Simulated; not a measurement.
# NdBi2O4Cs, PBE +U: a self-consistent calculation at fixed positions

Program: an electronic-structure code (development build), plane waves with its own PAW datasets. The cell is a known structure type with other elements put in, at an estimated volume. It was generated, and needn't be a real material.

## Input

Lengths are in Å, energies in eV and positions fractional. Keys for the starting density, mixing and convergence are left out.

```yaml
crystal:
  lattice:
    - [4.058037, 0.0, 0.0]
    - [0.0, 4.058037, 0.0]
    - [0.0, 0.0, 9.525409]
  atoms:
    - { symbol: Nd, position: [0.0, 0.0, 0.0] }
    - { symbol: Bi, position: [0.5, 0.5, 0.7242] }
    - { symbol: Bi, position: [0.5, 0.5, 0.2758] }
    - { symbol: O, position: [0.5, 0.0, 0.839] }
    - { symbol: O, position: [0.0, 0.5, 0.839] }
    - { symbol: O, position: [0.5, 0.0, 0.161] }
    - { symbol: O, position: [0.0, 0.5, 0.161] }
    - { symbol: Cs, position: [0.0, 0.0, 0.5] }
kpoints:
  mp_grid: { grid: [5, 5, 2], shift: [0.5, 0.5, 0.5] }
magnetization:
  spin_polarized: true
scf:
  occupations: { method: fermi_dirac, width: 0.0136 }
hamiltonian:
  pseudopotentials: { kind: paw }
  xc: pbe
  hubbard:
    projectors: all-electron-ortho-atomic
    sites: [{ species: Nd, l: f, u: 6.06, j: 0.82 }]
    double_counting: amf
basis:
  ecutwfc: 420
```

## Result

- Free energy: -40072.2003 eV per cell, -5009.0250 eV per atom (its zero depends on the PAW datasets)
- Energy extrapolated to zero smearing: -40072.1986 eV per cell
- Valence electrons: 77
- k-points at the start of the run: 25 (the crystal's symmetry wasn't imposed)
- Spin: collinear
- Total spin moment of the cell: about 0.6 μB

Electrons near each atom are the smooth valence density's integral over a sphere (radii in Å: Nd 1.40, Bi 1.40, O 0.95, Cs 1.40). The spheres may overlap, only waves up to 11 Å⁻¹ are summed, and the values aren't ionic charges. The spin moments are the program's own, from other spheres that don't overlap.

| Atom | Electrons | Spin moment, μB |
|---|---|---|
| Nd 1 | 11.39 | 0.90 |
| Bi 2 | 12.77 | -0.02 |
| Bi 3 | 12.77 | -0.02 |
| O 4 | 5.61 | -0.02 |
| O 5 | 5.61 | -0.02 |
| O 6 | 5.61 | -0.02 |
| O 7 | 5.61 | -0.02 |
| Cs 8 | 6.74 | -0.04 |

Eigenvalues of the Hubbard occupation matrices (spin up; spin down):

- Nd 1 4f: 0.01 0.01 0.01 0.01 0.04 1.00 1.00; 0.01 0.01 0.01 0.01 0.02 0.09 1.00

Long-wave Fourier components of the smooth valence density, as its integral over the cell times exp(-iG·r), in electrons:

| h k l | d, Å | Re | Im |
|---|---|---|---|
| 0 0 1 | 9.525 | 12.8 | 0.00 |
| 0 0 2 | 4.763 | -15.2 | 0.00 |
| 0 1 0 | 4.058 | -6.75 | 0.00 |
| 1 0 0 | 4.058 | -6.75 | 0.00 |
| 0 1 1 | 3.733 | 7.29 | 0.00 |
| 0 1 -1 | 3.733 | 7.29 | 0.00 |
| 1 0 1 | 3.733 | 7.29 | 0.00 |
| 1 0 -1 | 3.733 | 7.29 | 0.00 |
| 0 0 3 | 3.175 | -7.15 | 0.00 |
| 0 1 2 | 3.089 | 25.2 | 0.00 |
| 0 1 -2 | 3.089 | 25.2 | 0.00 |
| 1 0 2 | 3.089 | 25.2 | 0.00 |
| 1 0 -2 | 3.089 | 25.2 | 0.00 |
| 1 1 0 | 2.869 | 6.32 | 0.00 |

This state isn't known to be the ground state. An open f shell has many self-consistent states, and a run often ends in a higher one.
